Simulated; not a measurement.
# Sr2CuO4, r2SCAN: a self-consistent calculation at fixed positions

Program: an electronic-structure code (development build), plane waves with its own PAW datasets. The cell is a known structure type with other elements put in, at an estimated volume. It was generated, and needn't be a real material.

## Input

Lengths are in Å, energies in eV and positions fractional. Keys for the starting density, mixing and convergence are left out.

```yaml
crystal:
  lattice:
    - [0.0, 3.88158628, 0.0]
    - [3.88158628, 0.0, 0.0]
    - [1.94079264, 1.94079264, -6.38738044]
  atoms:
    - { symbol: Sr, position: [0.3526, 0.3526, 0.2948] }
    - { symbol: Sr, position: [0.6474, 0.6474, 0.7052] }
    - { symbol: Cu, position: [0.0, 0.0, 0.0] }
    - { symbol: O, position: [0.5, 0.0, 0.0] }
    - { symbol: O, position: [0.0, 0.5, 0.0] }
    - { symbol: O, position: [0.1625, 0.1625, 0.675] }
    - { symbol: O, position: [0.8375, 0.8375, 0.325] }
kpoints:
  mp_grid: { grid: [5, 5, 3], shift: [0.5, 0.5, 0.5] }
magnetization:
  spin_polarized: true
scf:
  occupations: { method: fermi_dirac }
hamiltonian:
  pseudopotentials: { kind: paw }
  xc: r2scan
basis:
  ecutwfc: 500
```

## Result

- Free energy: -16019.2226 eV per cell, -2288.4604 eV per atom (its zero depends on the PAW datasets)
- Energy extrapolated to zero smearing: -16019.1591 eV per cell
- Valence electrons: 63
- k-points at the start of the run: 24
- Spin: collinear, with every site's spin moment under 0.01 μB

Electrons near each atom are the smooth valence density's integral over a sphere (radii in Å: Sr 1.40, Cu 1.40, O 0.95). The spheres may overlap, only waves up to 11 Å⁻¹ are summed, and the values aren't ionic charges.

| Atom | Electrons |
|---|---|
| Sr 1 | 8.05 |
| Sr 2 | 8.05 |
| Cu 3 | 19.27 |
| O 4 | 5.64 |
| O 5 | 5.64 |
| O 6 | 5.57 |
| O 7 | 5.57 |

Long-wave Fourier components of the smooth valence density, as its integral over the cell times exp(-iG·r), in electrons:

| h k l | d, Å | Re | Im |
|---|---|---|---|
| 0 0 1 | 6.387 | 19.4 | 0.00 |
| 0 1 0 | 3.714 | 13.8 | 0.00 |
| 1 0 0 | 3.714 | 13.8 | 0.00 |
| 0 1 1 | 3.714 | 13.8 | 0.00 |
| 1 0 1 | 3.714 | 13.8 | 0.00 |
| 0 0 2 | 3.194 | 9.95 | 0.00 |
| 0 1 2 | 2.869 | 13.5 | 0.00 |
| 0 1 -1 | 2.869 | 13.5 | 0.00 |
| 1 0 2 | 2.869 | 13.5 | 0.00 |
| 1 0 -1 | 2.869 | 13.5 | 0.00 |
| 1 1 1 | 2.745 | 22.1 | 0.00 |
| 1 -1 0 | 2.745 | 22.1 | 0.00 |
| 1 1 0 | 2.522 | -0.40 | 0.00 |
| 1 1 2 | 2.522 | -0.40 | 0.00 |

This state isn't known to be the ground state.
